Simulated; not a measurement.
# SbMn2Na3O5, a composed functional: a self-consistent calculation at fixed positions

Program: an electronic-structure code (development build), plane waves with its own PAW datasets. The cell is a crystal's, with a point defect. It was generated, and needn't be a real material.

## Input

Lengths are in Å, energies in eV and positions fractional. Keys for the starting density, mixing and convergence are left out.

```yaml
crystal:
  lattice:
    - [2.806162, 4.847578, 0.026301]
    - [2.836156, -4.864941, -0.022942]
    - [1.906194, -0.033915, -5.510409]
  atoms:
    - { symbol: Sb, position: [0.964385, 0.991064, 0.99246] }
    - { symbol: Mn, position: [0.653033, 0.350128, 0.969004] }
    - { symbol: Mn, position: [0.358241, 0.657112, 0.045356] }
    - { symbol: Na, position: [0.566013, 0.542444, 0.473174] }
    - { symbol: Na, position: [0.817675, 0.178584, 0.522705] }
    - { symbol: Na, position: [0.193914, 0.809645, 0.504043] }
    - { symbol: O, position: [0.624853, 0.952701, 0.196715] }
    - { symbol: O, position: [0.391708, 0.104331, 0.819185] }
    - { symbol: O, position: [0.934843, 0.625526, 0.189604] }
    - { symbol: O, position: [0.754642, 0.754633, 0.795101] }
    - { symbol: O, position: [0.274459, 0.263927, 0.178631] }
kpoints:
  mp_grid: { grid: [4, 4, 3], shift: [0.5, 0.0, 0.0] }
magnetization:
  spin_polarized: false
scf:
  occupations: { method: fermi_dirac, width: 0.0837 }
  lower_state_search: "off"
hamiltonian:
  pseudopotentials: { kind: paw }
  xc: { exchange: rpbe, correlation: vwn5 }
basis:
  ecutwfc: 420
```

## Result

- Free energy: -21798.6328 eV per cell, -1981.6939 eV per atom (its zero depends on the PAW datasets)
- Energy extrapolated to zero smearing: -21798.4998 eV per cell
- Valence electrons: 102
- k-points at the start of the run: 24
- Spin: not polarised

Electrons near each atom are the smooth valence density's integral over a sphere (radii in Å: Sb 1.40, Mn 1.40, Na 1.40, O 0.95). The spheres may overlap, only waves up to 11 Å⁻¹ are summed, and the values aren't ionic charges.

| Atom | Electrons |
|---|---|
| Sb 1 | 13.52 |
| Mn 2 | 14.63 |
| Mn 3 | 14.42 |
| Na 4 | 8.41 |
| Na 5 | 8.30 |
| Na 6 | 8.27 |
| O 7 | 5.75 |
| O 8 | 5.69 |
| O 9 | 5.68 |
| O 10 | 5.75 |
| O 11 | 5.67 |

Long-wave Fourier components of the smooth valence density, as its integral over the cell times exp(-iG·r), in electrons:

| h k l | d, Å | Re | Im |
|---|---|---|---|
| 0 0 1 | 5.511 | 24.5 | -5.60 |
| 1 -1 0 | 4.856 | 5.48 | -4.21 |
| 0 1 0 | 4.680 | 1.14 | 5.22 |
| 1 0 0 | 4.670 | -8.84 | 8.58 |
| 0 1 1 | 4.226 | 4.49 | 4.02 |
| 1 0 1 | 4.190 | -10.1 | -0.59 |
| 1 -1 -1 | 3.662 | -0.79 | -2.36 |
| 1 -1 1 | 3.625 | 15.5 | 1.45 |
| 1 0 -1 | 3.153 | 1.80 | 0.61 |
| 0 1 -1 | 3.144 | -3.66 | -6.96 |
| 1 1 1 | 2.783 | 5.13 | 9.59 |
| 1 -2 0 | 2.771 | 8.04 | 6.01 |
| 2 -1 0 | 2.764 | 5.26 | 2.61 |
| 0 0 2 | 2.756 | 28.3 | -3.97 |

This state isn't known to be the ground state.
